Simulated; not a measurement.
# Ir4As8, a composed functional: a self-consistent calculation at fixed positions

Program: an electronic-structure code (development build), plane waves with its own PAW datasets. The cell is a known structure type with other elements put in, at an estimated volume. It was generated, and needn't be a real material.

## Input

Lengths are in Å, energies in eV and positions fractional. Keys for the starting density, mixing and convergence are left out.

```yaml
crystal:
  lattice:
    - [5.735066, 0.0, 0.0]
    - [0.0, 5.735066, 0.0]
    - [0.0, 0.0, 5.735066]
  atoms:
    - { symbol: Ir, position: [0.0, 0.0, 0.0] }
    - { symbol: Ir, position: [0.5, 0.0, 0.5] }
    - { symbol: Ir, position: [0.5, 0.5, 0.0] }
    - { symbol: Ir, position: [0.0, 0.5, 0.5] }
    - { symbol: As, position: [0.384, 0.384, 0.384] }
    - { symbol: As, position: [0.116, 0.616, 0.884] }
    - { symbol: As, position: [0.884, 0.116, 0.616] }
    - { symbol: As, position: [0.616, 0.884, 0.116] }
    - { symbol: As, position: [0.616, 0.616, 0.616] }
    - { symbol: As, position: [0.884, 0.384, 0.116] }
    - { symbol: As, position: [0.116, 0.884, 0.384] }
    - { symbol: As, position: [0.384, 0.116, 0.884] }
kpoints:
  mp_grid: { grid: [3, 3, 3], shift: [0.5, 0.5, 0.5] }
magnetization:
  spin_polarized: false
scf:
  occupations: { method: fermi_dirac, width: 0.024 }
  lower_state_search: "off"
hamiltonian:
  pseudopotentials: { kind: paw }
  xc: { exchange: { rpw86: 0.42, pbe: 0.58 }, correlation: lda }
basis:
  ecutwfc: 420
```

## Result

- Free energy: -87479.3023 eV per cell, -7289.9419 eV per atom (its zero depends on the PAW datasets)
- Energy extrapolated to zero smearing: -87479.2849 eV per cell
- Valence electrons: 188
- k-points at the start of the run: 4
- Spin: not polarised

Electrons near each atom are the smooth valence density's integral over a sphere (radii in Å: Ir 1.40, As 1.40). The spheres may overlap, only waves up to 11 Å⁻¹ are summed, and the values aren't ionic charges.

| Atom | Electrons |
|---|---|
| Ir 1 | 16.58 |
| Ir 2 | 16.58 |
| Ir 3 | 16.58 |
| Ir 4 | 16.58 |
| As 5 | 14.69 |
| As 6 | 14.69 |
| As 7 | 14.69 |
| As 8 | 14.69 |
| As 9 | 14.69 |
| As 10 | 14.69 |
| As 11 | 14.69 |
| As 12 | 14.69 |

Long-wave Fourier components of the smooth valence density, as the integral over the cell of the density times exp(-iG·r), in electrons:

| h k l | d, Å | Re | Im |
|---|---|---|---|
| 1 1 1 | 3.311 | 8.22 | 0.00 |
| 1 1 -1 | 3.311 | 8.22 | 0.00 |
| 1 -1 1 | 3.311 | 8.22 | 0.00 |
| 1 -1 -1 | 3.311 | 8.22 | 0.00 |
| 0 0 2 | 2.868 | 47.3 | 0.00 |
| 0 2 0 | 2.868 | 47.3 | 0.00 |
| 2 0 0 | 2.868 | 47.3 | 0.00 |
| 0 2 1 | 2.565 | 47.7 | 0.00 |
| 0 2 -1 | 2.565 | -47.7 | 0.00 |
| 1 0 2 | 2.565 | 47.7 | 0.00 |
| 1 0 -2 | 2.565 | -47.7 | 0.00 |
| 2 1 0 | 2.565 | 47.7 | 0.00 |
| 2 -1 0 | 2.565 | -47.7 | 0.00 |
| 1 1 2 | 2.341 | -33.0 | 0.00 |

This state isn't known to be the ground state.
